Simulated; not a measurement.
# K2P2O8, PBE: a self-consistent calculation at fixed positions

Program: an electronic-structure code (development build), plane waves with its own PAW datasets. The cell is disordered. It was generated, and needn't be a real material.

## Input

Lengths are in Å, energies in eV and positions fractional. Keys for the starting density, mixing and convergence are left out.

```yaml
crystal:
  lattice:
    - [5.727445, 1.24734, -0.326101]
    - [-0.978576, 5.290691, -1.229191]
    - [0.972749, 0.997625, 5.698602]
  atoms:
    - { symbol: K, position: [0.039238, 0.754038, 0.519293] }
    - { symbol: K, position: [0.806058, 0.135618, 0.070604] }
    - { symbol: P, position: [0.65175, 0.29006, 0.609629] }
    - { symbol: P, position: [0.61678, 0.66279, 0.265184] }
    - { symbol: O, position: [0.374142, 0.381696, 0.314563] }
    - { symbol: O, position: [0.167459, 0.445929, 0.105071] }
    - { symbol: O, position: [0.296131, 0.073326, 0.043749] }
    - { symbol: O, position: [0.151326, 0.747148, 0.975567] }
    - { symbol: O, position: [0.442658, 0.762762, 0.788181] }
    - { symbol: O, position: [0.108013, 0.260525, 0.611125] }
    - { symbol: O, position: [0.393697, 0.046955, 0.351241] }
    - { symbol: O, position: [0.470323, 0.472199, 0.95484] }
kpoints:
  mp_grid: { grid: [3, 4, 3], shift: [0.5, 0.0, 0.0] }
magnetization:
  spin_polarized: false
scf:
  occupations: { method: gaussian, width: 0.0104 }
  lower_state_search: "off"
hamiltonian:
  pseudopotentials: { kind: paw }
  xc: pbe
basis:
  ecutwfc: 420
```

## Result

- Free energy: -9095.5677 eV per cell, -757.9640 eV per atom (its zero depends on the PAW datasets)
- Energy extrapolated to zero smearing: -9095.5672 eV per cell
- Valence electrons: 76
- k-points at the start of the run: 19
- Spin: not polarised

Electrons near each atom are the smooth valence density's integral over a sphere (radii in Å: K 1.40, P 1.39, O 0.95). The spheres may overlap, only waves up to 11 Å⁻¹ are summed, and the values aren't ionic charges.

| Atom | Electrons |
|---|---|
| K 1 | 7.86 |
| K 2 | 7.88 |
| P 3 | 3.74 |
| P 4 | 3.87 |
| O 5 | 5.30 |
| O 6 | 5.22 |
| O 7 | 5.17 |
| O 8 | 5.24 |
| O 9 | 5.19 |
| O 10 | 5.24 |
| O 11 | 5.24 |
| O 12 | 5.27 |

Long-wave Fourier components of the smooth valence density, as its integral over the cell times exp(-iG·r), in electrons:

| h k l | d, Å | Re | Im |
|---|---|---|---|
| 1 0 0 | 5.801 | -5.04 | -17.9 |
| 0 0 1 | 5.782 | 8.02 | -6.50 |
| 0 1 0 | 5.492 | -2.16 | -3.74 |
| 1 0 1 | 4.437 | -6.39 | 0.65 |
| 0 1 -1 | 4.174 | 5.92 | -0.05 |
| 1 1 0 | 4.104 | 4.47 | 5.45 |
| 1 -1 0 | 3.881 | 0.06 | 0.14 |
| 1 0 -1 | 3.822 | -2.49 | -5.52 |
| 0 1 1 | 3.814 | -7.81 | -1.64 |
| 1 -1 1 | 3.497 | -5.57 | 4.83 |
| 1 1 1 | 3.408 | 16.2 | 7.08 |
| 1 1 -1 | 3.289 | 1.66 | -6.17 |
| 1 -1 -1 | 3.004 | 1.09 | 9.18 |
| 2 0 0 | 2.900 | 2.38 | 0.76 |

This state isn't known to be the ground state.
